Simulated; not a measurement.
# Sb2Rb2H4O8, a composed functional: a self-consistent calculation at fixed positions

Program: an electronic-structure code (development build), plane waves with its own PAW datasets. The cell is a known structure type with other elements put in, at an estimated volume. It was generated, and needn't be a real material.

## Input

Lengths are in Å, energies in eV and positions fractional. Keys for the starting density, mixing and convergence are left out.

```yaml
crystal:
  lattice:
    - [6.286776, 0.0, 4.644794]
    - [0.0, 6.324475, 0.0]
    - [-1.612941, 0.0, 4.644794]
  atoms:
    - { symbol: Sb, position: [0.2458, 0.75, 0.2883] }
    - { symbol: Sb, position: [0.7542, 0.25, 0.7117] }
    - { symbol: Rb, position: [0.2619, 0.25, 0.7904] }
    - { symbol: Rb, position: [0.7381, 0.75, 0.2096] }
    - { symbol: H, position: [0.413101, 0.75, 0.791759] }
    - { symbol: H, position: [0.586899, 0.25, 0.208241] }
    - { symbol: O, position: [0.3998, 0.75, 0.9987] }
    - { symbol: O, position: [0.6002, 0.25, 0.0013] }
    - { symbol: O, position: [0.3355, 0.75, 0.5204] }
    - { symbol: O, position: [0.6645, 0.25, 0.4796] }
    - { symbol: H, position: [0.0, 0.5, 0.5] }
    - { symbol: H, position: [0.0, 0.0, 0.5] }
    - { symbol: O, position: [0.1303, 0.55, 0.2878] }
    - { symbol: O, position: [0.8697, 0.05, 0.7122] }
    - { symbol: O, position: [0.8697, 0.45, 0.7122] }
    - { symbol: O, position: [0.1303, 0.95, 0.2878] }
kpoints:
  mp_grid: { grid: [3, 3, 4], shift: [0.0, 0.5, 0.0] }
magnetization:
  spin_polarized: false
scf:
  occupations: { method: fermi_dirac }
  lower_state_search: "off"
hamiltonian:
  pseudopotentials: { kind: paw }
  xc: { exchange: r2scan, correlation: pbe }
basis:
  ecutwfc: 500
```

## Result

- Free energy: -24140.7524 eV per cell, -1508.7970 eV per atom (its zero depends on the PAW datasets)
- Energy extrapolated to zero smearing: -24140.7524 eV per cell
- Valence electrons: 100
- k-points at the start of the run: 14
- Spin: not polarised

Electrons near each atom are the smooth valence density's integral over a sphere (radii in Å: Sb 1.40, Rb 1.40, H 0.66, O 0.95). The spheres may overlap, only waves up to 11 Å⁻¹ are summed, and the values aren't ionic charges.

| Atom | Electrons |
|---|---|
| Sb 1 | 18.91 |
| Sb 2 | 18.91 |
| Rb 3 | 7.45 |
| Rb 4 | 7.45 |
| H 5 | 0.99 |
| H 6 | 0.99 |
| O 7 | 6.32 |
| O 8 | 6.32 |
| O 9 | 6.27 |
| O 10 | 6.27 |
| H 11 | 0.72 |
| H 12 | 0.72 |
| O 13 | 6.22 |
| O 14 | 6.22 |
| O 15 | 6.22 |
| O 16 | 6.22 |

Long-wave Fourier components of the smooth valence density, as its integral over the cell times exp(-iG·r), in electrons:

| h k l | d, Å | Re | Im |
|---|---|---|---|
| 1 0 0 | 7.463 | 0.38 | 0.00 |
| 1 1 0 | 4.825 | 32.2 | 0.00 |
| 1 -1 0 | 4.825 | -32.2 | 0.00 |
| 0 0 1 | 4.694 | -8.50 | 0.00 |
| 1 0 1 | 4.645 | -32.5 | 0.00 |
| 0 1 1 | 3.769 | 33.7 | 0.00 |
| 0 1 -1 | 3.769 | -33.7 | 0.00 |
| 1 1 1 | 3.744 | -5.57 | 0.00 |
| 1 -1 1 | 3.744 | 5.57 | 0.00 |
| 2 0 0 | 3.731 | -32.1 | 0.00 |
| 1 0 -1 | 3.528 | 14.1 | 0.00 |
| 2 0 1 | 3.466 | -14.8 | 0.00 |
| 2 1 0 | 3.214 | -10.5 | 0.00 |
| 2 -1 0 | 3.214 | 10.5 | 0.00 |

This state isn't known to be the ground state.
